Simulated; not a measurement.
# GdB2Co2, r2SCAN: a self-consistent calculation at fixed positions

Program: an electronic-structure code (development build), plane waves with its own PAW datasets. The cell matches entry 1510993 of the Crystallography Open Database, at 0.979 times its volume per atom.

## Input

Lengths are in Å, energies in eV and positions fractional. Keys for the starting density, mixing and convergence are left out.

```yaml
crystal:
  lattice:
    - [-1.77366148, 1.77366148, 4.73572083]
    - [1.77366148, -1.77366148, 4.73572083]
    - [1.77366148, 1.77366148, -4.73572083]
  atoms:
    - { symbol: Gd, position: [0.0, 0.0, 0.0] }
    - { symbol: B, position: [0.375, 0.375, 0.0] }
    - { symbol: B, position: [0.625, 0.625, 0.0] }
    - { symbol: Co, position: [0.75, 0.25, 0.5] }
    - { symbol: Co, position: [0.25, 0.75, 0.5] }
kpoints:
  mp_grid: { grid: [5, 5, 7], shift: [0.0, 0.0, 0.0] }
magnetization:
  spin_polarized: true
scf:
  occupations: { method: fermi_dirac, width: 0.068 }
hamiltonian:
  pseudopotentials: { kind: paw }
  xc: r2scan
basis:
  ecutwfc: 500
```

## Result

- Free energy: -19924.1903 eV per cell, -3984.8381 eV per atom (its zero depends on the PAW datasets)
- Energy extrapolated to zero smearing: -19924.1705 eV per cell
- Valence electrons: 58
- k-points at the start of the run: 54
- Spin: collinear
- Total spin moment of the cell: about 7.1 μB

Electrons near each atom are the smooth valence density's integral over a sphere (radii in Å: Gd 1.40, B 1.15, Co 1.39). The spheres may overlap, only waves up to 11 Å⁻¹ are summed, and the values aren't ionic charges. The spin moments are the program's own, from other spheres that don't overlap.

| Atom | Electrons | Spin moment, μB |
|---|---|---|
| Gd 1 | 15.78 | 7.02 |
| B 2 | 2.84 | -0.01 |
| B 3 | 2.84 | -0.01 |
| Co 4 | 17.27 | -0.08 |
| Co 5 | 17.27 | -0.08 |

Long-wave Fourier components of the smooth valence density, as its integral over the cell times exp(-iG·r), in electrons:

| h k l | d, Å | Re | Im |
|---|---|---|---|
| 1 1 -1 | 4.736 | -15.9 | 0.00 |
| 0 1 0 | 3.322 | 9.06 | 0.00 |
| 0 1 -1 | 3.322 | 9.06 | 0.00 |
| 1 0 0 | 3.322 | 9.06 | 0.00 |
| 1 0 -1 | 3.322 | 9.06 | 0.00 |
| 0 0 1 | 2.508 | -12.0 | 0.00 |
| 1 -1 0 | 2.508 | -12.0 | 0.00 |
| 2 2 -2 | 2.368 | 28.1 | 0.00 |
| 1 2 -2 | 2.358 | 9.31 | 0.00 |
| 1 2 -1 | 2.358 | 9.31 | 0.00 |
| 2 1 -2 | 2.358 | 9.31 | 0.00 |
| 2 1 -1 | 2.358 | 9.31 | 0.00 |
| 0 2 -1 | 2.217 | 28.3 | 0.00 |
| 1 1 0 | 2.217 | 28.3 | 0.00 |

This state isn't known to be the ground state.
